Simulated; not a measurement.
# Bi4O8Cl4Sr4, PBE: a self-consistent calculation at fixed positions

Program: an electronic-structure code (development build), plane waves with its own PAW datasets. The cell is a slab in vacuum. It was generated, and needn't be a real material.

## Input

Lengths are in Å, energies in eV and positions fractional. Keys for the starting density, mixing and convergence are left out.

```yaml
crystal:
  lattice:
    - [5.68791, 0.0, 0.0]
    - [0.013967, -7.049295, 0.0]
    - [0.0, 0.0, 21.573522]
  atoms:
    - { symbol: Bi, position: [0.759473, 0.024929, 0.138572] }
    - { symbol: Bi, position: [0.761723, 0.357826, 0.386103] }
    - { symbol: Bi, position: [0.258869, 0.321237, 0.105338] }
    - { symbol: Bi, position: [0.288061, 0.632826, 0.347498] }
    - { symbol: O, position: [0.990922, 0.2549, 0.177336] }
    - { symbol: O, position: [0.020986, 0.584491, 0.422115] }
    - { symbol: O, position: [0.505651, 0.099578, 0.057194] }
    - { symbol: O, position: [0.516451, 0.405585, 0.302185] }
    - { symbol: O, position: [0.987371, 0.094263, 0.063933] }
    - { symbol: O, position: [0.020916, 0.417504, 0.302346] }
    - { symbol: O, position: [0.480949, 0.227769, 0.177335] }
    - { symbol: O, position: [0.519255, 0.585229, 0.422618] }
    - { symbol: Cl, position: [0.749497, 0.596998, 0.05527] }
    - { symbol: Cl, position: [0.760104, 0.923862, 0.298065] }
    - { symbol: Cl, position: [0.259547, 0.759899, 0.183362] }
    - { symbol: Cl, position: [0.268099, 0.077747, 0.425375] }
    - { symbol: Sr, position: [0.740168, 0.521115, 0.214161] }
    - { symbol: Sr, position: [0.749447, 0.861964, 0.462082] }
    - { symbol: Sr, position: [0.252748, 0.825155, 0.027936] }
    - { symbol: Sr, position: [0.263226, 0.146695, 0.264804] }
kpoints:
  mp_grid: { grid: [3, 3, 1], shift: [0.0, 0.5, 0.0] }
magnetization:
  spin_polarized: false
scf:
  occupations: { method: fermi_dirac }
  lower_state_search: "off"
hamiltonian:
  pseudopotentials: { kind: paw }
  xc: pbe
basis:
  ecutwfc: 420
```

## Result

- Free energy: -72635.5001 eV per cell, -3631.7750 eV per atom (its zero depends on the PAW datasets)
- Energy extrapolated to zero smearing: -72635.4987 eV per cell
- Valence electrons: 176
- k-points at the start of the run: 5
- Spin: not polarised

Electrons near each atom are the smooth valence density's integral over a sphere (radii in Å: Bi 1.40, O 0.95, Cl 1.28, Sr 1.40). The spheres may overlap, only waves up to 11 Å⁻¹ are summed, and the values aren't ionic charges.

| Atom | Electrons |
|---|---|
| Bi 1 | 12.76 |
| Bi 2 | 12.65 |
| Bi 3 | 12.75 |
| Bi 4 | 12.76 |
| O 5 | 5.65 |
| O 6 | 5.56 |
| O 7 | 5.54 |
| O 8 | 5.63 |
| O 9 | 5.59 |
| O 10 | 5.57 |
| O 11 | 5.69 |
| O 12 | 5.64 |
| Cl 13 | 6.17 |
| Cl 14 | 6.18 |
| Cl 15 | 6.19 |
| Cl 16 | 6.17 |
| Sr 17 | 8.03 |
| Sr 18 | 7.93 |
| Sr 19 | 7.97 |
| Sr 20 | 8.10 |

Long-wave Fourier components of the smooth valence density, as its integral over the cell times exp(-iG·r), in electrons:

| h k l | d, Å | Re | Im |
|---|---|---|---|
| 0 0 1 | 21.573 | 6.05 | -116 |
| 0 0 2 | 10.787 | -4.58 | -2.07 |
| 0 0 3 | 7.191 | 4.35 | -47.5 |
| 0 1 0 | 7.049 | -7.31 | -15.1 |
| 0 1 1 | 6.701 | 3.68 | -2.81 |
| 0 1 -1 | 6.701 | 38.8 | -23.9 |
| 0 1 2 | 5.901 | -6.17 | -13.0 |
| 0 1 -2 | 5.901 | 29.2 | 42.4 |
| 1 0 0 | 5.688 | -3.80 | 0.40 |
| 1 0 1 | 5.500 | 0.68 | -5.81 |
| 1 0 -1 | 5.500 | 1.20 | -11.1 |
| 0 0 4 | 5.393 | -22.9 | -2.15 |
| 0 1 3 | 5.034 | -18.6 | 8.64 |
| 0 1 -3 | 5.034 | -15.5 | 10.5 |

This state isn't known to be the ground state.
